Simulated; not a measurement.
# IrC3O3, r2SCAN: a self-consistent calculation at fixed positions

Program: an electronic-structure code (development build), plane waves with its own PAW datasets. The system is an isolated atom, molecule or cluster in a periodic box.

## Input

Lengths are in Å, energies in eV and positions fractional. Keys for the starting density, mixing and convergence are left out.

```yaml
crystal:
  lattice:
    - [14.199273, 0.0, 0.0]
    - [0.0, 12.765134, 0.0]
    - [0.0, 0.0, 14.083851]
  atoms:
    - { symbol: Ir, position: [0.519140414, 0.534076544, 0.512847599], spin: 1 }
    - { symbol: C, position: [0.397094493, 0.595723914, 0.602129742] }
    - { symbol: O, position: [0.340949614, 0.620745323, 0.647463664] }
    - { symbol: C, position: [0.468133146, 0.434598842, 0.407028887] }
    - { symbol: O, position: [0.441432063, 0.379254677, 0.343743808] }
    - { symbol: C, position: [0.613328826, 0.430367876, 0.5950337] }
    - { symbol: O, position: [0.659050386, 0.381776821, 0.656256192] }
kpoints:
  mp_grid: { grid: [1, 1, 1], shift: [0.0, 0.0, 0.0] }
magnetization:
  spin_polarized: true
scf:
  occupations: { method: fermi_dirac }
hamiltonian:
  pseudopotentials: { kind: paw }
  xc: r2scan
basis:
  ecutwfc: 500
```

## Result

- Free energy: -14400.5912 eV per cell, -2057.2273 eV per atom (its zero depends on the PAW datasets)
- Energy extrapolated to zero smearing: -14400.5885 eV per cell
- Valence electrons: 47
- k-points at the start of the run: 1
- Spin: collinear
- Total spin moment of the cell: about 1.0 μB

Electrons near each atom are the smooth valence density's integral over a sphere (radii in Å: Ir 1.40, C 1.06, O 0.95). The spheres may overlap, only waves up to 11 Å⁻¹ are summed, and the values aren't ionic charges. The spin moments are the program's own, from other spheres that don't overlap.

| Atom | Electrons | Spin moment, μB |
|---|---|---|
| Ir 1 | 15.72 | 0.50 |
| C 2 | 5.14 | -0.01 |
| O 3 | 6.14 | 0.01 |
| C 4 | 4.51 | 0.01 |
| O 5 | 5.90 | 0.00 |
| C 6 | 4.23 | 0.01 |
| O 7 | 5.81 | 0.00 |

Long-wave Fourier components of the smooth valence density, as its integral over the cell times exp(-iG·r), in electrons:

| h k l | d, Å | Re | Im |
|---|---|---|---|
| 1 0 0 | 14.199 | -38.1 | -0.66 |
| 0 0 1 | 14.084 | -36.1 | 8.39 |
| 0 1 0 | 12.765 | -39.1 | -1.64 |
| 1 0 1 | 9.999 | 27.8 | -3.38 |
| 1 0 -1 | 9.999 | 32.9 | 3.05 |
| 1 1 0 | 9.493 | 39.3 | 1.27 |
| 1 -1 0 | 9.493 | 25.6 | -1.53 |
| 0 1 1 | 9.458 | 26.2 | -6.96 |
| 0 1 -1 | 9.458 | 35.6 | 6.06 |
| 1 1 1 | 7.872 | -24.2 | 11.8 |
| 1 1 -1 | 7.872 | -37.1 | -9.56 |
| 1 -1 1 | 7.872 | -24.6 | -5.11 |
| 1 -1 -1 | 7.872 | -20.0 | 5.51 |
| 2 0 0 | 7.100 | 19.1 | 1.42 |

This state isn't known to be the ground state.
